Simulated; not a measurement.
# F6CuSn, r2SCAN: a self-consistent calculation at fixed positions

Program: an electronic-structure code (development build), plane waves with its own PAW datasets. The cell is strained, with displaced atoms. It was generated, and needn't be a real material.

## Input

Lengths are in Å, energies in eV and positions fractional. Keys for the starting density, mixing and convergence are left out.

```yaml
crystal:
  lattice:
    - [2.488258, 4.400461, 0.016189]
    - [-2.521601, 4.419712, 0.011102]
    - [-2.505919, 1.4938, 4.498037]
  atoms:
    - { symbol: F, position: [0.422446, 0.565391, 0.239123] }
    - { symbol: F, position: [0.03583, 0.142501, 0.271176] }
    - { symbol: F, position: [0.777902, 0.786188, 0.251262] }
    - { symbol: F, position: [0.574847, 0.439536, 0.753919] }
    - { symbol: F, position: [0.004743, 0.807738, 0.745661] }
    - { symbol: F, position: [0.192519, 0.241538, 0.750771] }
    - { symbol: Cu, position: [0.491842, 0.012579, 0.481829] }
    - { symbol: Sn, position: [0.970828, 0.015749, 0.973813] }
kpoints:
  mp_grid: { grid: [4, 5, 4], shift: [0.5, 0.5, 0.0] }
magnetization:
  spin_polarized: false
scf:
  occupations: { method: fermi_dirac }
  lower_state_search: "off"
hamiltonian:
  pseudopotentials: { kind: paw }
  xc: r2scan
basis:
  ecutwfc: 500
```

## Result

- Free energy: -17527.1722 eV per cell, -2190.8965 eV per atom (its zero depends on the PAW datasets)
- Energy extrapolated to zero smearing: -17527.0620 eV per cell
- Valence electrons: 75
- k-points at the start of the run: 40
- Spin: not polarised

Electrons near each atom are the smooth valence density's integral over a sphere (radii in Å: F 0.96, Cu 1.40, Sn 1.40). The spheres may overlap, only waves up to 11 Å⁻¹ are summed, and the values aren't ionic charges.

| Atom | Electrons |
|---|---|
| F 1 | 6.70 |
| F 2 | 6.71 |
| F 3 | 6.73 |
| F 4 | 6.81 |
| F 5 | 6.74 |
| F 6 | 6.71 |
| Cu 7 | 17.74 |
| Sn 8 | 13.07 |

Long-wave Fourier components of the smooth valence density, as its integral over the cell times exp(-iG·r), in electrons:

| h k l | d, Å | Re | Im |
|---|---|---|---|
| 0 0 1 | 4.496 | -6.53 | -0.15 |
| 1 1 0 | 4.184 | -0.07 | 1.25 |
| 0 1 1 | 4.159 | -0.83 | -2.20 |
| 1 0 0 | 4.139 | -1.76 | -0.43 |
| 1 1 1 | 3.701 | 19.4 | 3.88 |
| 0 1 0 | 3.666 | 21.0 | -1.19 |
| 1 0 -1 | 3.643 | 18.2 | -2.05 |
| 0 1 2 | 2.671 | 25.3 | 3.96 |
| 1 1 -1 | 2.671 | 25.3 | -1.85 |
| 1 0 1 | 2.670 | 23.2 | 5.77 |
| 1 2 1 | 2.544 | 6.98 | 0.88 |
| 2 1 0 | 2.527 | 8.58 | 1.23 |
| 1 -1 -1 | 2.505 | 5.82 | 3.12 |
| 1 1 2 | 2.308 | -9.62 | -0.13 |

This state isn't known to be the ground state.
